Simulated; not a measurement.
# La2S2F2, r2SCAN: a self-consistent calculation at fixed positions

Program: an electronic-structure code (development build), plane waves with its own PAW datasets. The cell matches entry 1521890 of the Crystallography Open Database, at 0.989 times its volume per atom.

## Input

Lengths are in Å, energies in eV and positions fractional. Keys for the starting density, mixing and convergence are left out.

```yaml
crystal:
  lattice:
    - [4.02871104, 0.0, 0.0]
    - [0.0, 4.02871104, 0.0]
    - [0.0, 0.0, 6.97796504]
  atoms:
    - { symbol: La, position: [0.25, 0.25, 0.23005] }
    - { symbol: La, position: [0.75, 0.75, 0.76995] }
    - { symbol: S, position: [0.25, 0.25, 0.6504] }
    - { symbol: S, position: [0.75, 0.75, 0.3496] }
    - { symbol: F, position: [0.75, 0.25, 0.0] }
    - { symbol: F, position: [0.25, 0.75, 0.0] }
kpoints:
  mp_grid: { grid: [5, 5, 3], shift: [0.5, 0.5, 0.0] }
magnetization:
  spin_polarized: false
scf:
  occupations: { method: gaussian, width: 0.0157 }
  lower_state_search: "off"
hamiltonian:
  pseudopotentials: { kind: paw }
  xc: r2scan
basis:
  ecutwfc: 500
```

## Result

- Free energy: -15975.4431 eV per cell, -2662.5738 eV per atom (its zero depends on the PAW datasets)
- Energy extrapolated to zero smearing: -15975.4431 eV per cell
- Valence electrons: 48
- k-points at the start of the run: 12
- Spin: not polarised

Electrons near each atom are the smooth valence density's integral over a sphere (radii in Å: La 1.40, S 1.32, F 0.96). The spheres may overlap, only waves up to 11 Å⁻¹ are summed, and the values aren't ionic charges.

| Atom | Electrons |
|---|---|
| La 1 | 8.09 |
| La 2 | 8.09 |
| S 3 | 5.45 |
| S 4 | 5.45 |
| F 5 | 6.75 |
| F 6 | 6.75 |

Long-wave Fourier components of the smooth valence density, as its integral over the cell times exp(-iG·r), in electrons:

| h k l | d, Å | Re | Im |
|---|---|---|---|
| 0 0 1 | 6.978 | 9.40 | 0.00 |
| 0 0 2 | 3.489 | -0.05 | 0.00 |
| 0 1 1 | 3.489 | -4.35 | 0.00 |
| 0 1 -1 | 3.489 | 4.35 | 0.00 |
| 1 0 1 | 3.489 | -4.35 | 0.00 |
| 1 0 -1 | 3.489 | 4.35 | 0.00 |
| 1 1 0 | 2.849 | -1.51 | 0.00 |
| 1 -1 0 | 2.849 | 1.51 | 0.00 |
| 0 1 2 | 2.637 | -5.48 | 0.00 |
| 0 1 -2 | 2.637 | 5.48 | 0.00 |
| 1 0 2 | 2.637 | -5.48 | 0.00 |
| 1 0 -2 | 2.637 | 5.48 | 0.00 |
| 1 1 1 | 2.637 | 11.9 | 0.00 |
| 1 1 -1 | 2.637 | 11.9 | 0.00 |

This state isn't known to be the ground state.
